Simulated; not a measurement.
# Os4Se8, PBE: a self-consistent calculation at fixed positions

Program: an electronic-structure code (development build), plane waves with its own PAW datasets. The cell is a slab in vacuum. It was generated, and needn't be a real material.

## Input

Lengths are in Å, energies in eV and positions fractional. Keys for the starting density, mixing and convergence are left out.

```yaml
crystal:
  lattice:
    - [5.912798, 0.0, 0.0]
    - [0.248386, -8.373101, 0.0]
    - [0.0, 0.0, 16.415632]
  atoms:
    - { symbol: Os, position: [0.021873, 0.456814, 0.222179] }
    - { symbol: Os, position: [0.973831, 0.927841, 0.225625] }
    - { symbol: Os, position: [0.489402, 0.158256, 0.105289] }
    - { symbol: Os, position: [0.504845, 0.675413, 0.095928] }
    - { symbol: Se, position: [0.348584, 0.920877, 0.154471] }
    - { symbol: Se, position: [0.619874, 0.580275, 0.226681] }
    - { symbol: Se, position: [0.13857, 0.560939, 0.090604] }
    - { symbol: Se, position: [0.848858, 0.187125, 0.165045] }
    - { symbol: Se, position: [0.624244, 0.441566, 0.055636] }
    - { symbol: Se, position: [0.384038, 0.299618, 0.229161] }
    - { symbol: Se, position: [0.8452, 0.819683, 0.099637] }
    - { symbol: Se, position: [0.150598, 0.180789, 0.022529] }
kpoints:
  mp_grid: { grid: [3, 2, 1], shift: [0.5, 0.0, 0.0] }
magnetization:
  spin_polarized: false
scf:
  occupations: { method: fermi_dirac }
  lower_state_search: "off"
hamiltonian:
  pseudopotentials: { kind: paw }
  xc: pbe
basis:
  ecutwfc: 420
```

## Result

- Free energy: -89281.0891 eV per cell, -7440.0908 eV per atom (its zero depends on the PAW datasets)
- Energy extrapolated to zero smearing: -89280.9113 eV per cell
- Valence electrons: 192
- k-points at the start of the run: 4
- Spin: not polarised

Electrons near each atom are the smooth valence density's integral over a sphere (radii in Å: Os 1.40, Se 1.40). The spheres may overlap, only waves up to 11 Å⁻¹ are summed, and the values aren't ionic charges.

| Atom | Electrons |
|---|---|
| Os 1 | 14.67 |
| Os 2 | 14.67 |
| Os 3 | 15.01 |
| Os 4 | 15.33 |
| Se 5 | 15.31 |
| Se 6 | 15.05 |
| Se 7 | 15.09 |
| Se 8 | 15.15 |
| Se 9 | 15.30 |
| Se 10 | 15.05 |
| Se 11 | 15.18 |
| Se 12 | 14.87 |

Long-wave Fourier components of the smooth valence density, as the integral over the cell of the density times exp(-iG·r), in electrons:

| h k l | d, Å | Re | Im |
|---|---|---|---|
| 0 0 1 | 16.416 | 108 | -132 |
| 0 1 0 | 8.373 | -13.7 | -10.3 |
| 0 0 2 | 8.208 | -23.6 | -115 |
| 0 1 1 | 7.459 | -8.52 | 3.80 |
| 0 1 -1 | 7.459 | -1.73 | -14.3 |
| 1 0 0 | 5.910 | -5.85 | -0.66 |
| 0 1 2 | 5.861 | 5.54 | 0.28 |
| 0 1 -2 | 5.861 | -3.04 | -1.20 |
| 1 0 1 | 5.561 | -4.15 | 0.26 |
| 1 0 -1 | 5.561 | -10.9 | -5.24 |
| 0 0 3 | 5.472 | -46.5 | -24.7 |
| 1 1 0 | 4.897 | 0.32 | -5.48 |
| 1 0 2 | 4.796 | -2.97 | 4.54 |
| 1 0 -2 | 4.796 | -10.1 | -16.4 |

This state isn't known to be the ground state.
